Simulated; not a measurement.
# WMnS2, PBE: a self-consistent calculation at fixed positions

Program: an electronic-structure code (development build), plane waves with its own PAW datasets. The cell is a known structure type with other elements put in, at an estimated volume. It was generated, and needn't be a real material.

## Input

Lengths are in Å, energies in eV and positions fractional. Keys for the starting density, mixing and convergence are left out.

```yaml
crystal:
  lattice:
    - [3.49453174, 0.0, 0.0]
    - [-1.74726537, 3.02635966, 0.0]
    - [-1.74726537, 1.00878655, 6.34324122]
  atoms:
    - { symbol: W, position: [0.5, 0.5, 0.5], spin: 1, spin_axis: [1.0, 0.0, 0.0] }
    - { symbol: Mn, position: [0.0, 0.0, 0.0], spin: 4.5, spin_axis: [1.0, 0.0, 0.0] }
    - { symbol: S, position: [0.2667, 0.7333, 0.8001] }
    - { symbol: S, position: [0.7333, 0.2667, 0.1999] }
kpoints:
  mp_grid: { grid: [6, 6, 3], shift: [0.5, 0.5, 0.0] }
magnetization:
  noncollinear: true
  spin_orbit: false
  spin_spiral: { q: [0.0, 0.0, 0.5] }
scf:
  occupations: { method: methfessel_paxton, width: 0.1623 }
hamiltonian:
  pseudopotentials: { kind: paw }
  xc: pbe
basis:
  ecutwfc: 420
```

## Result

- Free energy: -16086.4693 eV per cell, -4021.6173 eV per atom (its zero depends on the PAW datasets)
- Energy extrapolated to zero smearing: -16086.4704 eV per cell
- Valence electrons: 41
- k-points at the start of the run: 33
- Spin: spinor wavefunctions

Electrons near each atom are the smooth valence density's integral over a sphere (radii in Å: W 1.40, Mn 1.40, S 1.32). The spheres may overlap, only waves up to 11 Å⁻¹ are summed, and the values aren't ionic charges. The spin moments are the program's own, under a smooth weight round each atom that overlaps its neighbours', so an atom can show some of a neighbour's spin and they needn't add up to the total. Each is in the spiral's frame at its atom.

| Atom | Electrons | Spin moment (x, y, z), μB |
|---|---|---|
| W 1 | 11.95 | 0.02, 0.00, 0.00 |
| Mn 2 | 14.59 | 3.45, 0.00, 0.00 |
| S 3 | 5.51 | 0.09, 0.06, 0.00 |
| S 4 | 5.51 | 0.09, -0.06, 0.00 |

Long-wave Fourier components of the smooth valence density, as its integral over the cell times exp(-iG·r), in electrons:

| h k l | d, Å | Re | Im |
|---|---|---|---|
| 0 0 1 | 6.343 | 4.78 | 0.00 |
| 0 0 2 | 3.172 | 13.9 | 0.00 |
| 0 1 0 | 2.989 | 2.60 | 0.00 |
| 1 0 0 | 2.989 | 2.60 | 0.00 |
| 1 -1 -1 | 2.989 | 2.60 | 0.00 |
| 0 1 1 | 2.884 | 12.3 | 0.00 |
| 1 -1 0 | 2.884 | 12.3 | 0.00 |
| 1 0 -1 | 2.884 | 12.3 | 0.00 |
| 0 1 -1 | 2.554 | 18.6 | 0.00 |
| 1 0 1 | 2.554 | 18.6 | 0.00 |
| 1 -1 -2 | 2.554 | 18.6 | 0.00 |
| 0 1 2 | 2.369 | 1.91 | 0.00 |
| 1 -1 1 | 2.369 | 1.91 | 0.00 |
| 1 0 -2 | 2.369 | 1.91 | 0.00 |

This state isn't known to be the ground state.
